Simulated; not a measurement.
# F6KPd, PBE: a self-consistent calculation at fixed positions

Program: an electronic-structure code (development build), plane waves with its own PAW datasets. The cell is a known structure type with other elements put in, then strained and with its atoms displaced. It was generated, and needn't be a real material.

## Input

Lengths are in Å, energies in eV and positions fractional. Keys for the starting density, mixing and convergence are left out.

```yaml
crystal:
  lattice:
    - [5.434509, -0.031865, 0.016727]
    - [-2.74485, 4.694478, 0.007403]
    - [-2.710659, 1.592638, 5.063555]
  atoms:
    - { symbol: F, position: [0.245462, 0.076474, 0.746459] }
    - { symbol: F, position: [0.939605, 0.42537, 0.752487] }
    - { symbol: F, position: [0.631525, 0.741871, 0.779839] }
    - { symbol: F, position: [0.763629, 0.917121, 0.266203] }
    - { symbol: F, position: [0.106182, 0.581248, 0.251818] }
    - { symbol: F, position: [0.3987, 0.199594, 0.256271] }
    - { symbol: K, position: [0.460371, 0.489043, 0.489587] }
    - { symbol: Pd, position: [0.991973, 0.007432, 0.986405] }
kpoints:
  mp_grid: { grid: [4, 4, 4], shift: [0.5, 0.5, 0.0] }
magnetization:
  spin_polarized: false
scf:
  occupations: { method: fermi_dirac }
  lower_state_search: "off"
hamiltonian:
  pseudopotentials: { kind: paw }
  xc: pbe
basis:
  ecutwfc: 420
```

## Result

- Free energy: -13352.2500 eV per cell, -1669.0313 eV per atom (its zero depends on the PAW datasets)
- Energy extrapolated to zero smearing: -13352.1138 eV per cell
- Valence electrons: 69
- k-points at the start of the run: 32
- Spin: not polarised

Electrons near each atom are the smooth valence density's integral over a sphere (radii in Å: F 0.96, K 1.40, Pd 1.40). The spheres may overlap, only waves up to 11 Å⁻¹ are summed, and the values aren't ionic charges.

| Atom | Electrons |
|---|---|
| F 1 | 6.54 |
| F 2 | 6.51 |
| F 3 | 6.57 |
| F 4 | 6.50 |
| F 5 | 6.56 |
| F 6 | 6.53 |
| K 7 | 8.35 |
| Pd 8 | 16.73 |

Long-wave Fourier components of the smooth valence density, as its integral over the cell times exp(-iG·r), in electrons:

| h k l | d, Å | Re | Im |
|---|---|---|---|
| 0 0 1 | 5.066 | 7.88 | 0.69 |
| 1 -1 -1 | 4.508 | 6.71 | -2.26 |
| 1 0 0 | 4.480 | 9.81 | -1.63 |
| 0 1 0 | 4.463 | 9.00 | -0.36 |
| 1 -1 0 | 4.015 | 20.5 | 1.70 |
| 0 1 1 | 3.996 | 18.6 | 0.22 |
| 1 0 -1 | 3.966 | 20.8 | -0.12 |
| 1 0 1 | 2.962 | 13.6 | 4.79 |
| 1 -1 -2 | 2.958 | 17.6 | -1.51 |
| 0 1 -1 | 2.940 | 15.5 | 1.34 |
| 1 -2 -1 | 2.719 | 1.45 | 2.69 |
| 2 -1 -1 | 2.717 | 1.15 | 4.62 |
| 1 1 0 | 2.691 | -2.57 | 1.65 |
| 1 -1 1 | 2.559 | 6.65 | 2.98 |

This state isn't known to be the ground state.
